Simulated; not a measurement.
# MoCs2F6, PBE +U: a self-consistent calculation at fixed positions

Program: an electronic-structure code (development build), plane waves with its own PAW datasets. The cell is a known structure type with other elements put in, at an estimated volume. It was generated, and needn't be a real material.

## Input

Lengths are in Å, energies in eV and positions fractional. Keys for the starting density, mixing and convergence are left out.

```yaml
crystal:
  lattice:
    - [0.0, 4.54930225, 4.54930225]
    - [4.54930225, 0.0, 4.54930225]
    - [4.54930225, 4.54930225, 0.0]
  atoms:
    - { symbol: Mo, position: [0.0, 0.0, 0.0], spin: 2.0 }
    - { symbol: Cs, position: [0.25, 0.25, 0.25] }
    - { symbol: Cs, position: [0.75, 0.75, 0.75] }
    - { symbol: F, position: [0.781108795, 0.218891205, 0.218891205] }
    - { symbol: F, position: [0.218891205, 0.781108795, 0.781108795] }
    - { symbol: F, position: [0.218891205, 0.781108795, 0.218891205] }
    - { symbol: F, position: [0.781108795, 0.218891205, 0.781108795] }
    - { symbol: F, position: [0.218891205, 0.218891205, 0.781108795] }
    - { symbol: F, position: [0.781108795, 0.781108795, 0.218891205] }
kpoints:
  mp_grid: { grid: [4, 4, 4], shift: [0.0, 0.0, 0.0] }
magnetization:
  spin_polarized: true
scf:
  occupations: { method: fermi_dirac, width: 0.0164 }
hamiltonian:
  pseudopotentials: { kind: paw }
  xc: pbe
  hubbard:
    sites: [{ species: Mo, l: d, u_eff: 1.91 }]
    projectors: all-electron-ortho-atomic
basis:
  ecutwfc: 420
```

## Result

- Free energy: -21153.9377 eV per cell, -2350.4375 eV per atom (its zero depends on the PAW datasets)
- Energy extrapolated to zero smearing: -21153.9377 eV per cell
- Valence electrons: 74
- k-points at the start of the run: 36 (the crystal's symmetry wasn't imposed)
- Spin: collinear
- Total spin moment of the cell: about 2.0 μB

Electrons near each atom are the smooth valence density's integral over a sphere (radii in Å: Mo 1.40, Cs 1.40, F 0.96). The spheres may overlap, only waves up to 11 Å⁻¹ are summed, and the values aren't ionic charges. The spin moments are the program's own, from other spheres that don't overlap.

| Atom | Electrons | Spin moment, μB |
|---|---|---|
| Mo 1 | 12.95 | 1.11 |
| Cs 2 | 6.70 | 0.00 |
| Cs 3 | 6.70 | 0.00 |
| F 4 | 6.70 | 0.03 |
| F 5 | 6.70 | 0.03 |
| F 6 | 6.70 | 0.03 |
| F 7 | 6.70 | 0.03 |
| F 8 | 6.70 | 0.03 |
| F 9 | 6.70 | 0.03 |

Eigenvalues of the Hubbard occupation matrices (spin up; spin down):

- Mo 1 4d: 0.25 0.31 0.31 0.98 0.98; 0.17 0.17 0.20 0.28 0.28

Long-wave Fourier components of the smooth valence density, as its integral over the cell times exp(-iG·r), in electrons:

| h k l | d, Å | Re | Im |
|---|---|---|---|
| 0 0 1 | 5.253 | 18.5 | 0.00 |
| 0 1 0 | 5.253 | 18.5 | 0.00 |
| 1 0 0 | 5.253 | 18.5 | 0.00 |
| 1 1 1 | 5.253 | 18.5 | 0.00 |
| 0 1 1 | 4.549 | 13.2 | 0.00 |
| 1 0 1 | 4.549 | 13.2 | 0.00 |
| 1 1 0 | 4.549 | 13.2 | 0.00 |
| 0 1 -1 | 3.217 | 5.28 | 0.00 |
| 1 0 -1 | 3.217 | 5.28 | 0.00 |
| 1 1 2 | 3.217 | 5.28 | 0.00 |
| 1 2 1 | 3.217 | 5.15 | 0.00 |
| 1 -1 0 | 3.217 | 5.15 | 0.00 |
| 2 1 1 | 3.217 | 5.15 | 0.00 |
| 0 1 2 | 2.743 | 5.20 | 0.00 |

This state isn't known to be the ground state.
